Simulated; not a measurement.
# CrN, PBE: a self-consistent calculation at fixed positions

Program: an electronic-structure code (development build), plane waves with its own PAW datasets. The cell is a known structure type with other elements put in, at an estimated volume. It was generated, and needn't be a real material.

## Input

Lengths are in Å, energies in eV and positions fractional. Keys for the starting density, mixing and convergence are left out.

```yaml
crystal:
  lattice:
    - [0.0, 2.08604136, 2.08604136]
    - [2.08604136, 0.0, 2.08604136]
    - [2.08604136, 2.08604136, 0.0]
  atoms:
    - { symbol: Cr, position: [0.0, 0.0, 0.0], spin: 3.0 }
    - { symbol: "N", position: [0.5, 0.5, 0.5] }
kpoints:
  mp_grid: { grid: [7, 7, 7], shift: [0.0, 0.0, 0.0] }
magnetization:
  spin_polarized: true
scf:
  occupations: { method: fermi_dirac, width: 0.0859 }
hamiltonian:
  pseudopotentials: { kind: paw }
  xc: pbe
basis:
  ecutwfc: 420
```

## Result

- Free energy: -3762.4522 eV per cell, -1881.2261 eV per atom (its zero depends on the PAW datasets)
- Energy extrapolated to zero smearing: -3762.4272 eV per cell
- Valence electrons: 19
- k-points at the start of the run: 20
- Spin: collinear
- Total spin moment of the cell: about 2.5 μB

Electrons near each atom are the smooth valence density's integral over a sphere (radii in Å: Cr 1.40, N 1.02). The spheres may overlap, only waves up to 11 Å⁻¹ are summed, and the values aren't ionic charges. The spin moments are the program's own, from other spheres that don't overlap.

| Atom | Electrons | Spin moment, μB |
|---|---|---|
| Cr 1 | 13.96 | 2.15 |
| N 2 | 4.99 | -0.03 |

Long-wave Fourier components of the smooth valence density, as its integral over the cell times exp(-iG·r), in electrons:

| h k l | d, Å | Re | Im |
|---|---|---|---|
| 0 0 1 | 2.409 | 5.20 | 0.00 |
| 0 1 0 | 2.409 | 5.20 | 0.00 |
| 1 0 0 | 2.409 | 5.20 | 0.00 |
| 1 1 1 | 2.409 | 5.20 | 0.00 |
| 0 1 1 | 2.086 | 9.14 | 0.00 |
| 1 0 1 | 2.086 | 9.14 | 0.00 |
| 1 1 0 | 2.086 | 9.14 | 0.00 |
| 0 1 -1 | 1.475 | 5.35 | 0.00 |
| 1 0 -1 | 1.475 | 5.35 | 0.00 |
| 1 1 2 | 1.475 | 5.35 | 0.00 |
| 1 2 1 | 1.475 | 5.35 | 0.00 |
| 1 -1 0 | 1.475 | 5.35 | 0.00 |
| 2 1 1 | 1.475 | 5.35 | 0.00 |
| 0 1 2 | 1.258 | 2.63 | 0.00 |

This state isn't known to be the ground state.
